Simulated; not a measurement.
# O2S2La2Cu2, r2SCAN: a self-consistent calculation at fixed positions

Program: an electronic-structure code (development build), plane waves with its own PAW datasets. The cell is strained, with displaced atoms. It was generated, and needn't be a real material.

## Input

Lengths are in Å, energies in eV and positions fractional. Keys for the starting density, mixing and convergence are left out.

```yaml
crystal:
  lattice:
    - [3.977759, 0.027611, 0.02843]
    - [0.027611, 3.948161, -0.009688]
    - [0.060594, -0.020648, 8.516081]
  atoms:
    - { symbol: O, position: [0.271327, 0.786916, 0.990888] }
    - { symbol: O, position: [0.736481, 0.219762, 0.00554] }
    - { symbol: S, position: [0.225701, 0.225347, 0.668606] }
    - { symbol: S, position: [0.739036, 0.771606, 0.346967] }
    - { symbol: La, position: [0.268772, 0.290961, 0.157784] }
    - { symbol: La, position: [0.786008, 0.753056, 0.858806] }
    - { symbol: Cu, position: [0.205962, 0.806257, 0.49449] }
    - { symbol: Cu, position: [0.772734, 0.227829, 0.499883] }
kpoints:
  mp_grid: { grid: [5, 5, 2], shift: [0.5, 0.0, 0.5] }
magnetization:
  spin_polarized: true
scf:
  occupations: { method: methfessel_paxton, width: 0.0818 }
hamiltonian:
  pseudopotentials: { kind: paw }
  xc: r2scan
basis:
  ecutwfc: 500
```

## Result

- Free energy: -28752.7772 eV per cell, -3594.0971 eV per atom (its zero depends on the PAW datasets)
- Energy extrapolated to zero smearing: -28752.7772 eV per cell
- Valence electrons: 84
- k-points at the start of the run: 25
- Spin: collinear, with every site's spin moment under 0.01 μB

Electrons near each atom are the smooth valence density's integral over a sphere (radii in Å: O 0.95, S 1.32, La 1.40, Cu 1.40). The spheres may overlap, only waves up to 11 Å⁻¹ are summed, and the values aren't ionic charges.

| Atom | Electrons |
|---|---|
| O 1 | 5.77 |
| O 2 | 5.77 |
| S 3 | 5.49 |
| S 4 | 5.55 |
| La 5 | 8.24 |
| La 6 | 8.37 |
| Cu 7 | 18.81 |
| Cu 8 | 18.76 |

Long-wave Fourier components of the smooth valence density, as the integral over the cell of the density times exp(-iG·r), in electrons:

| h k l | d, Å | Re | Im |
|---|---|---|---|
| 0 0 1 | 8.515 | -19.4 | -0.77 |
| 0 0 2 | 4.258 | 36.2 | 2.17 |
| 1 0 0 | 3.977 | 6.57 | 0.41 |
| 0 1 0 | 3.948 | 9.77 | -0.68 |
| 1 0 1 | 3.623 | -9.94 | 1.65 |
| 0 1 -1 | 3.588 | -4.22 | -0.06 |
| 1 0 -1 | 3.584 | -4.82 | -2.23 |
| 0 1 1 | 3.575 | -9.15 | 2.18 |
| 1 0 2 | 2.927 | -5.07 | 2.68 |
| 0 1 -2 | 2.902 | 22.2 | -1.07 |
| 0 1 2 | 2.888 | -4.24 | 1.60 |
| 1 0 -2 | 2.886 | 14.5 | 0.65 |
| 0 0 3 | 2.838 | -21.8 | -0.86 |
| 1 1 0 | 2.822 | 25.2 | 0.10 |

This state isn't known to be the ground state.
